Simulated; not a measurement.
# Ca4Co2O6, r2SCAN +U: a self-consistent calculation at fixed positions

Program: an electronic-structure code (development build), plane waves with its own PAW datasets. The cell is a known structure type with other elements put in, at an estimated volume. It was generated, and needn't be a real material.

## Input

Lengths are in Å, energies in eV and positions fractional. Keys for the starting density, mixing and convergence are left out.

```yaml
crystal:
  lattice:
    - [0.0, 0.0, 3.20513845]
    - [0.0, -7.43308841, 0.0]
    - [6.01836277, 1.8582726, -1.60256972]
  atoms:
    - { symbol: Ca, position: [0.65, 0.075, 0.3], spin: 0.0 }
    - { symbol: Ca, position: [0.65, 0.575, 0.3], spin: 0.0 }
    - { symbol: Ca, position: [0.35, 0.425, 0.7], spin: 0.0 }
    - { symbol: Ca, position: [0.35, 0.925, 0.7], spin: 0.0 }
    - { symbol: Co, position: [0.0, 0.25, 0.0], spin: 3.0 }
    - { symbol: Co, position: [0.0, 0.75, 0.0], spin: 3.0 }
    - { symbol: O, position: [0.84, 0.17, 0.68], spin: 0.0 }
    - { symbol: O, position: [0.84, 0.67, 0.68], spin: 0.0 }
    - { symbol: O, position: [0.16, 0.33, 0.32], spin: 0.0 }
    - { symbol: O, position: [0.16, 0.83, 0.32], spin: 0.0 }
    - { symbol: O, position: [0.0, 0.0, 0.0], spin: 0.0 }
    - { symbol: O, position: [0.0, 0.5, 0.0], spin: 0.0 }
kpoints:
  mp_grid: { grid: [6, 3, 3], shift: [0.5, 0.0, 0.0] }
magnetization:
  spin_polarized: true
scf:
  occupations: { method: fermi_dirac }
hamiltonian:
  pseudopotentials: { kind: paw }
  xc: r2scan
  hubbard: { projectors: atomic, sites: [{ species: Co, l: d, u_eff: 2.35 }] }
basis:
  ecutwfc: 500
```

## Result

- Free energy: -20973.7390 eV per cell, -1747.8116 eV per atom (its zero depends on the PAW datasets)
- Energy extrapolated to zero smearing: -20973.7389 eV per cell
- Valence electrons: 110
- k-points at the start of the run: 27 (the crystal's symmetry wasn't imposed)
- Spin: collinear
- Total spin moment of the cell: about 4.0 μB

Electrons near each atom are the smooth valence density's integral over a sphere (radii in Å: Ca 1.40, Co 1.39, O 0.95). The spheres may overlap, only waves up to 11 Å⁻¹ are summed, and the values aren't ionic charges. The spin moments are the program's own, from other spheres that don't overlap.

| Atom | Electrons | Spin moment, μB |
|---|---|---|
| Ca 1 | 8.67 | 0.00 |
| Ca 2 | 8.68 | 0.00 |
| Ca 3 | 8.67 | 0.00 |
| Ca 4 | 8.68 | 0.00 |
| Co 5 | 17.52 | 1.05 |
| Co 6 | 17.40 | 2.34 |
| O 7 | 5.73 | 0.00 |
| O 8 | 5.75 | 0.07 |
| O 9 | 5.73 | 0.00 |
| O 10 | 5.75 | 0.07 |
| O 11 | 5.83 | 0.05 |
| O 12 | 5.83 | 0.05 |

Long-wave Fourier components of the smooth valence density, as its integral over the cell times exp(-iG·r), in electrons:

| h k l | d, Å | Re | Im |
|---|---|---|---|
| 0 1 0 | 7.102 | 0.00 | -0.04 |
| 0 0 1 | 6.018 | 22.3 | 0.00 |
| 0 1 -1 | 5.453 | 0.00 | -0.09 |
| 0 1 1 | 4.041 | 0.00 | -0.11 |
| 0 2 -1 | 3.551 | -12.5 | 0.00 |
| 0 2 0 | 3.551 | -12.5 | 0.00 |
| 0 1 -2 | 3.121 | 0.00 | -0.16 |
| 1 0 -1 | 3.097 | 30.9 | 0.00 |
| 1 0 0 | 3.097 | 30.9 | 0.00 |
| 0 0 2 | 3.009 | 4.10 | 0.00 |
| 1 -1 -1 | 2.763 | 0.00 | 0.04 |
| 1 1 0 | 2.763 | 0.00 | -0.04 |
| 0 2 -2 | 2.727 | -17.9 | 0.00 |
| 0 2 1 | 2.727 | -18.1 | 0.00 |

This state isn't known to be the ground state.
